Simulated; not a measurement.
# YP2, r2SCAN: a self-consistent calculation at fixed positions

Program: an electronic-structure code (development build), plane waves with its own PAW datasets. The cell is a known structure type with other elements put in, at an estimated volume. It was generated, and needn't be a real material.

## Input

Lengths are in Å, energies in eV and positions fractional. Keys for the starting density, mixing and convergence are left out.

```yaml
crystal:
  lattice:
    - [3.866863, 0.0, 0.0]
    - [-1.933431, 3.348804, 0.0]
    - [0.0, 0.0, 4.179846]
  atoms:
    - { symbol: "Y", position: [0.0, 0.0, 0.0] }
    - { symbol: P, position: [0.3333, 0.6667, 0.5] }
    - { symbol: P, position: [0.6666, 0.3333, 0.5] }
kpoints:
  mp_grid: { grid: [5, 5, 4], shift: [0.0, 0.0, 0.5] }
magnetization:
  spin_polarized: false
scf:
  occupations: { method: cold, width: 0.0786 }
  lower_state_search: "off"
hamiltonian:
  pseudopotentials: { kind: paw }
  xc: r2scan
basis:
  ecutwfc: 500
```

## Result

- Free energy: -5379.7017 eV per cell, -1793.2339 eV per atom (its zero depends on the PAW datasets)
- Energy extrapolated to zero smearing: -5379.6991 eV per cell
- Valence electrons: 21
- k-points at the start of the run: 18
- Spin: not polarised

Electrons near each atom are the smooth valence density's integral over a sphere (radii in Å: Y 1.40, P 1.39). The spheres may overlap, only waves up to 11 Å⁻¹ are summed, and the values aren't ionic charges.

| Atom | Electrons |
|---|---|
| Y 1 | 8.86 |
| P 2 | 5.07 |
| P 3 | 5.07 |

Long-wave Fourier components of the smooth valence density, as its integral over the cell times exp(-iG·r), in electrons:

| h k l | d, Å | Re | Im |
|---|---|---|---|
| 0 0 1 | 4.180 | 1.13 | 0.00 |
| 0 1 0 | 3.349 | 3.66 | 0.00 |
| 1 0 0 | 3.349 | 3.66 | 0.00 |
| 1 -1 0 | 3.349 | 3.66 | 0.00 |
| 0 1 1 | 2.614 | 5.59 | 0.00 |
| 0 1 -1 | 2.614 | 5.59 | 0.00 |
| 1 0 1 | 2.614 | 5.59 | 0.00 |
| 1 0 -1 | 2.614 | 5.59 | 0.00 |
| 1 -1 1 | 2.614 | 5.59 | 0.00 |
| 1 -1 -1 | 2.614 | 5.59 | 0.00 |
| 0 0 2 | 2.090 | 3.74 | 0.00 |
| 1 1 0 | 1.933 | 3.18 | 0.00 |
| 1 -2 0 | 1.933 | 3.18 | 0.00 |
| 2 -1 0 | 1.933 | 3.18 | 0.00 |

This state isn't known to be the ground state.
